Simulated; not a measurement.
# PdHgCl6Cs2, PBE: a self-consistent calculation at fixed positions

Program: an electronic-structure code (development build), plane waves with its own PAW datasets. The cell matches entry 1534699 of the Crystallography Open Database, at 1.028 times its volume per atom.

## Input

Lengths are in Å, energies in eV and positions fractional. Keys for the starting density, mixing and convergence are left out.

```yaml
crystal:
  lattice:
    - [0.0, 7.5015, 0.0]
    - [7.5015, 0.0, 0.0]
    - [3.75075, 3.75075, -5.487844]
  atoms:
    - { symbol: Pd, position: [0.0, 0.0, 0.0] }
    - { symbol: Hg, position: [0.5, 0.5, 0.0] }
    - { symbol: Cl, position: [0.288, 0.288, 0.424] }
    - { symbol: Cl, position: [0.712, 0.712, 0.576] }
    - { symbol: Cs, position: [0.75, 0.25, 0.5] }
    - { symbol: Cs, position: [0.25, 0.75, 0.5] }
    - { symbol: Cl, position: [0.218, 0.218, 0.0] }
    - { symbol: Cl, position: [0.218, 0.782, 0.0] }
    - { symbol: Cl, position: [0.782, 0.782, 1.0] }
    - { symbol: Cl, position: [0.782, 0.218, 1.0] }
kpoints:
  mp_grid: { grid: [3, 3, 4], shift: [0.0, 0.0, 0.5] }
magnetization:
  spin_polarized: false
scf:
  occupations: { method: fermi_dirac }
  lower_state_search: "off"
hamiltonian:
  pseudopotentials: { kind: paw }
  xc: pbe
basis:
  ecutwfc: 420
```

## Result

- Free energy: -38616.6587 eV per cell, -3861.6659 eV per atom (its zero depends on the PAW datasets)
- Energy extrapolated to zero smearing: -38616.6582 eV per cell
- Valence electrons: 98
- k-points at the start of the run: 12
- Spin: not polarised

Electrons near each atom are the smooth valence density's integral over a sphere (radii in Å: Pd 1.40, Hg 1.40, Cl 1.28, Cs 1.40). The spheres may overlap, only waves up to 11 Å⁻¹ are summed, and the values aren't ionic charges.

| Atom | Electrons |
|---|---|
| Pd 1 | 17.38 |
| Hg 2 | 18.58 |
| Cl 3 | 6.22 |
| Cl 4 | 6.22 |
| Cs 5 | 6.68 |
| Cs 6 | 6.68 |
| Cl 7 | 6.24 |
| Cl 8 | 6.24 |
| Cl 9 | 6.24 |
| Cl 10 | 6.24 |

Long-wave Fourier components of the smooth valence density, as its integral over the cell times exp(-iG·r), in electrons:

| h k l | d, Å | Re | Im |
|---|---|---|---|
| 0 1 0 | 6.193 | 0.45 | 0.00 |
| 0 1 1 | 6.193 | 0.45 | 0.00 |
| 1 0 0 | 6.193 | 0.45 | 0.00 |
| 1 0 1 | 6.193 | 0.45 | 0.00 |
| 0 0 1 | 5.488 | 33.0 | 0.00 |
| 1 1 1 | 5.304 | 32.3 | 0.00 |
| 1 -1 0 | 5.304 | 32.3 | 0.00 |
| 1 1 0 | 3.814 | 29.4 | 0.00 |
| 1 -1 1 | 3.814 | 29.4 | 0.00 |
| 1 -1 -1 | 3.814 | 29.4 | 0.00 |
| 1 1 2 | 3.814 | 29.4 | 0.00 |
| 0 2 1 | 3.751 | 28.7 | 0.00 |
| 2 0 1 | 3.751 | 28.7 | 0.00 |
| 0 1 -1 | 3.288 | 7.38 | 0.00 |

This state isn't known to be the ground state.
